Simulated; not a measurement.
# BiRbF6, PBE: a self-consistent calculation at fixed positions

Program: an electronic-structure code (development build), plane waves with its own PAW datasets. The cell is strained, with displaced atoms. It was generated, and needn't be a real material.

## Input

Lengths are in Å, energies in eV and positions fractional. Keys for the starting density, mixing and convergence are left out.

```yaml
crystal:
  lattice:
    - [3.964812, 2.322419, 2.706296]
    - [-3.869433, 2.249125, 2.628488]
    - [-0.015785, -4.492713, 2.600646]
  atoms:
    - { symbol: Bi, position: [0.00431, 0.982364, 0.977861] }
    - { symbol: Rb, position: [0.496342, 0.512609, 0.523029] }
    - { symbol: F, position: [0.766624, 0.774835, 0.121455] }
    - { symbol: F, position: [0.108398, 0.709911, 0.756301] }
    - { symbol: F, position: [0.813993, 0.111877, 0.698434] }
    - { symbol: F, position: [0.273548, 0.204839, 0.876648] }
    - { symbol: F, position: [0.902402, 0.315185, 0.186596] }
    - { symbol: F, position: [0.155044, 0.857738, 0.347028] }
kpoints:
  mp_grid: { grid: [4, 4, 4], shift: [0.0, 0.0, 0.5] }
magnetization:
  spin_polarized: false
scf:
  occupations: { method: fermi_dirac }
  lower_state_search: "off"
hamiltonian:
  pseudopotentials: { kind: paw }
  xc: pbe
basis:
  ecutwfc: 420
```

## Result

- Free energy: -20512.8539 eV per cell, -2564.1067 eV per atom (its zero depends on the PAW datasets)
- Energy extrapolated to zero smearing: -20512.8539 eV per cell
- Valence electrons: 66
- k-points at the start of the run: 32
- Spin: not polarised

Electrons near each atom are the smooth valence density's integral over a sphere (radii in Å: Bi 1.40, Rb 1.40, F 0.96). The spheres may overlap, only waves up to 11 Å⁻¹ are summed, and the values aren't ionic charges.

| Atom | Electrons |
|---|---|
| Bi 1 | 13.78 |
| Rb 2 | 7.44 |
| F 3 | 6.77 |
| F 4 | 6.76 |
| F 5 | 6.76 |
| F 6 | 6.74 |
| F 7 | 6.66 |
| F 8 | 6.65 |

Long-wave Fourier components of the smooth valence density, as its integral over the cell times exp(-iG·r), in electrons:

| h k l | d, Å | Re | Im |
|---|---|---|---|
| 1 0 0 | 5.249 | 21.2 | -0.18 |
| 0 1 0 | 5.113 | 12.3 | 3.08 |
| 0 0 1 | 5.104 | 10.9 | 3.79 |
| 1 0 -1 | 3.945 | 8.15 | 3.29 |
| 1 -1 0 | 3.916 | 12.8 | -3.44 |
| 0 1 -1 | 3.882 | 7.28 | -5.70 |
| 1 1 0 | 3.453 | 16.9 | 2.86 |
| 1 0 1 | 3.428 | 18.5 | 1.23 |
| 0 1 1 | 3.391 | 15.0 | 0.36 |
| 1 1 -1 | 3.138 | 2.87 | -4.03 |
| 1 -1 -1 | 3.109 | 12.1 | -1.76 |
| 1 -1 1 | 3.105 | 9.10 | 0.51 |
| 1 1 1 | 2.644 | -18.0 | 1.61 |
| 2 0 0 | 2.625 | -2.20 | 1.05 |

This state isn't known to be the ground state.
